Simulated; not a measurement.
# Se2Na2Cu2, a composed functional: a self-consistent calculation at fixed positions

Program: an electronic-structure code (development build), plane waves with its own PAW datasets. The cell is strained, with displaced atoms. It was generated, and needn't be a real material.

## Input

Lengths are in Å, energies in eV and positions fractional. Keys for the starting density, mixing and convergence are left out.

```yaml
crystal:
  lattice:
    - [4.045735, 0.006217, 0.003175]
    - [0.006217, 4.045857, 0.0051]
    - [0.005281, 0.008483, 6.75897]
  atoms:
    - { symbol: Se, position: [0.261488, 0.254514, 0.733117] }
    - { symbol: Se, position: [0.721008, 0.789836, 0.267681] }
    - { symbol: Na, position: [0.231013, 0.253651, 0.147394] }
    - { symbol: Na, position: [0.705337, 0.734983, 0.815957] }
    - { symbol: Cu, position: [0.771791, 0.262152, 0.473923], spin: 1.0 }
    - { symbol: Cu, position: [0.295528, 0.713954, 0.479765], spin: 1.0 }
kpoints:
  mp_grid: { grid: [3, 3, 2], shift: [0, 0, 0] }
magnetization:
  spin_polarized: true
scf:
  occupations: { method: fermi_dirac, width: 0.026 }
hamiltonian:
  pseudopotentials: { kind: paw }
  xc:
    exchange: pbe
    correlation: pbe
    exx: [{ coeff: 0.299, omega: 0.921 }, { coeff: 0.105 }]
basis:
  ecutwfc: 420
```

## Result

The hybrid ran on the mesh above. Its free energy and density were then corrected to a 5×5×3 mesh, by adding the change that a PBE run showed between the two meshes.

- Free energy: -27166.0252 eV per cell, -4527.6709 eV per atom (its zero depends on the PAW datasets)
- Valence electrons: 88
- k-points at the start of the run: 10
- Spin: collinear, with every site's spin moment under 0.01 μB

Electrons near each atom are the smooth valence density's integral over a sphere (radii in Å: Se 1.40, Na 1.40, Cu 1.40). The spheres may overlap, only waves up to 11 Å⁻¹ are summed, and the values aren't ionic charges.

| Atom | Electrons |
|---|---|
| Se 1 | 15.12 |
| Se 2 | 15.24 |
| Na 3 | 8.36 |
| Na 4 | 8.38 |
| Cu 5 | 18.55 |
| Cu 6 | 18.62 |

Long-wave Fourier components of the smooth valence density, as the integral over the cell of the density times exp(-iG·r), in electrons:

| h k l | d, Å | Re | Im |
|---|---|---|---|
| 0 0 1 | 6.759 | -30.4 | -4.19 |
| 0 1 0 | 4.046 | -2.96 | -0.83 |
| 1 0 0 | 4.046 | -6.82 | 0.07 |
| 0 1 1 | 3.475 | 14.7 | -4.27 |
| 1 0 1 | 3.474 | 14.6 | -2.89 |
| 1 0 -1 | 3.469 | -9.99 | -0.96 |
| 0 1 -1 | 3.468 | -6.70 | 1.97 |
| 0 0 2 | 3.380 | -0.31 | 7.41 |
| 1 1 0 | 2.865 | -5.32 | -5.13 |
| 1 -1 0 | 2.856 | 6.21 | 14.0 |
| 1 1 1 | 2.641 | -30.2 | -2.04 |
| 1 1 -1 | 2.635 | -31.6 | 6.49 |
| 1 -1 -1 | 2.632 | 24.4 | -12.3 |
| 1 -1 1 | 2.631 | 34.8 | -1.57 |

This state isn't known to be the ground state.
